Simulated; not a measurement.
# Hg2Cl8PtRb2, r2SCAN: a self-consistent calculation at fixed positions

Program: an electronic-structure code (development build), plane waves with its own PAW datasets. The cell is a known structure type with other elements put in, at an estimated volume, with no exact symmetry. It was generated, and needn't be a real material.

## Input

Lengths are in Å, energies in eV and positions fractional. Keys for the starting density, mixing and convergence are left out.

```yaml
crystal:
  lattice:
    - [5.75388942, 3.42962258, 0.01895878]
    - [5.77563528, -3.46613151, 0.01694198]
    - [3.35188443, -0.013439, -9.39648895]
  atoms:
    - { symbol: Hg, position: [0.158522, 0.147267, 0.599946] }
    - { symbol: Hg, position: [0.877786, 0.889452, 0.380222] }
    - { symbol: Cl, position: [0.860664, 0.961873, 0.674677] }
    - { symbol: Cl, position: [0.02335, 0.130109, 0.299353] }
    - { symbol: Cl, position: [0.912337, 0.38666, 0.860726] }
    - { symbol: Cl, position: [0.682507, 0.094676, 0.157307] }
    - { symbol: Cl, position: [0.025913, 0.625816, 0.111055] }
    - { symbol: Cl, position: [0.350395, 0.922859, 0.835809] }
    - { symbol: Pt, position: [0.977102, 0.959116, 0.019797] }
    - { symbol: Rb, position: [0.327018, 0.370648, 0.862337] }
    - { symbol: Rb, position: [0.587549, 0.649263, 0.180738] }
    - { symbol: Cl, position: [0.360296, 0.342499, 0.495692] }
    - { symbol: Cl, position: [0.648288, 0.626487, 0.482232] }
kpoints:
  mp_grid: { grid: [3, 3, 2], shift: [0.0, 0.0, 0.0] }
magnetization:
  spin_polarized: false
scf:
  occupations: { method: fermi_dirac, width: 0.0247 }
  lower_state_search: "off"
hamiltonian:
  pseudopotentials: { kind: paw }
  xc: r2scan
basis:
  ecutwfc: 500
```

## Result

- Free energy: -55427.7925 eV per cell, -4263.6763 eV per atom (its zero depends on the PAW datasets)
- Energy extrapolated to zero smearing: -55427.7925 eV per cell
- Valence electrons: 132
- k-points at the start of the run: 10
- Spin: not polarised

Electrons near each atom are the smooth valence density's integral over a sphere (radii in Å: Hg 1.40, Cl 1.28, Pt 1.40, Rb 1.40). The spheres may overlap, only waves up to 11 Å⁻¹ are summed, and the values aren't ionic charges.

| Atom | Electrons |
|---|---|
| Hg 1 | 18.56 |
| Hg 2 | 18.65 |
| Cl 3 | 6.12 |
| Cl 4 | 6.40 |
| Cl 5 | 6.20 |
| Cl 6 | 6.64 |
| Cl 7 | 6.55 |
| Cl 8 | 6.21 |
| Pt 9 | 17.43 |
| Rb 10 | 7.50 |
| Rb 11 | 7.49 |
| Cl 12 | 6.33 |
| Cl 13 | 6.14 |

Long-wave Fourier components of the smooth valence density, as its integral over the cell times exp(-iG·r), in electrons:

| h k l | d, Å | Re | Im |
|---|---|---|---|
| 0 0 1 | 9.407 | -5.43 | -5.24 |
| 0 1 0 | 5.838 | 33.5 | -2.02 |
| 1 0 0 | 5.808 | 35.2 | 3.91 |
| 1 1 1 | 5.580 | 30.9 | -2.78 |
| 1 1 0 | 5.436 | 6.63 | 5.78 |
| 0 1 1 | 5.415 | 15.0 | 4.38 |
| 1 0 1 | 5.388 | 27.5 | -1.94 |
| 0 0 2 | 4.703 | 13.4 | -1.20 |
| 0 1 -1 | 4.604 | -23.8 | 10.3 |
| 1 0 -1 | 4.591 | -21.8 | 6.53 |
| 1 1 2 | 4.344 | -8.60 | 8.06 |
| 1 1 -1 | 4.146 | -4.55 | 15.3 |
| 0 1 2 | 4.033 | -4.29 | -3.96 |
| 1 0 2 | 4.021 | 2.32 | -5.49 |

This state isn't known to be the ground state.
